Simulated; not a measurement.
# S8Pd2P2Na2, r2SCAN: a self-consistent calculation at fixed positions

Program: an electronic-structure code (development build), plane waves with its own PAW datasets. The cell is a slab in vacuum. It was generated, and needn't be a real material.

## Input

Lengths are in Å, energies in eV and positions fractional. Keys for the starting density, mixing and convergence are left out.

```yaml
crystal:
  lattice:
    - [7.353585, 0.0, 0.0]
    - [-3.705111, -7.118999, 0.0]
    - [0.0, 0.0, 19.71602353]
  atoms:
    - { symbol: S, position: [0.149489, 0.911653, 0.52793706] }
    - { symbol: S, position: [0.238268, 0.650071, 0.37203347] }
    - { symbol: S, position: [0.946957, 0.087012, 0.62796653] }
    - { symbol: S, position: [0.608218, 0.817105, 0.46530726] }
    - { symbol: S, position: [0.712281, 0.614023, 0.58891741] }
    - { symbol: S, position: [0.382868, 0.34712, 0.43754488] }
    - { symbol: S, position: [0.838618, 0.2483, 0.37272565] }
    - { symbol: S, position: [0.165175, 0.499219, 0.51913757] }
    - { symbol: Pd, position: [0.171942, 0.225368, 0.53098067] }
    - { symbol: Pd, position: [0.547441, 0.947829, 0.37352419] }
    - { symbol: P, position: [0.983415, 0.847467, 0.60513531] }
    - { symbol: P, position: [0.346111, 0.570203, 0.45499414] }
    - { symbol: Na, position: [0.84676, 0.595582, 0.44576756] }
    - { symbol: Na, position: [0.481937, 0.834217, 0.60582667] }
kpoints:
  mp_grid: { grid: [3, 3, 1], shift: [0.0, 0.0, 0.0] }
magnetization:
  spin_polarized: false
scf:
  occupations: { method: fermi_dirac }
hamiltonian:
  pseudopotentials: { kind: paw }
  xc: r2scan
basis:
  ecutwfc: 500
efield:
  axis: 3
  dipole_correction: true
```

## Result

- Free energy: -25715.6662 eV per cell, -1836.8333 eV per atom (its zero depends on the PAW datasets)
- Energy extrapolated to zero smearing: -25715.5077 eV per cell
- Valence electrons: 112
- k-points at the start of the run: 5
- Spin: not polarised

Electrons near each atom are the smooth valence density's integral over a sphere (radii in Å: S 1.32, Pd 1.40, P 1.39, Na 1.40). The spheres may overlap, only waves up to 11 Å⁻¹ are summed, and the values aren't ionic charges.

| Atom | Electrons |
|---|---|
| S 1 | 5.67 |
| S 2 | 5.45 |
| S 3 | 5.37 |
| S 4 | 5.56 |
| S 5 | 5.38 |
| S 6 | 5.59 |
| S 7 | 5.07 |
| S 8 | 6.02 |
| Pd 9 | 17.47 |
| Pd 10 | 17.27 |
| P 11 | 5.45 |
| P 12 | 6.47 |
| Na 13 | 8.16 |
| Na 14 | 8.13 |

Long-wave Fourier components of the smooth valence density, as the integral over the cell of the density times exp(-iG·r), in electrons:

| h k l | d, Å | Re | Im |
|---|---|---|---|
| 0 0 1 | 19.716 | -93.9 | -8.08 |
| 0 0 2 | 9.858 | 50.6 | 9.42 |
| 0 1 0 | 7.119 | 9.94 | 8.48 |
| 0 1 1 | 6.696 | -3.89 | -4.78 |
| 0 1 -1 | 6.696 | -5.61 | -6.11 |
| 0 0 3 | 6.572 | -6.95 | -2.85 |
| 1 -1 0 | 6.544 | 3.48 | 23.6 |
| 1 0 0 | 6.523 | -4.87 | -9.16 |
| 1 -1 1 | 6.211 | -2.37 | 1.40 |
| 1 -1 -1 | 6.211 | -13.5 | -36.5 |
| 1 0 1 | 6.193 | 5.77 | 23.6 |
| 1 0 -1 | 6.193 | -2.34 | -1.48 |
| 0 1 2 | 5.771 | -8.91 | -4.91 |
| 0 1 -2 | 5.771 | -5.08 | 0.62 |

This state isn't known to be the ground state.
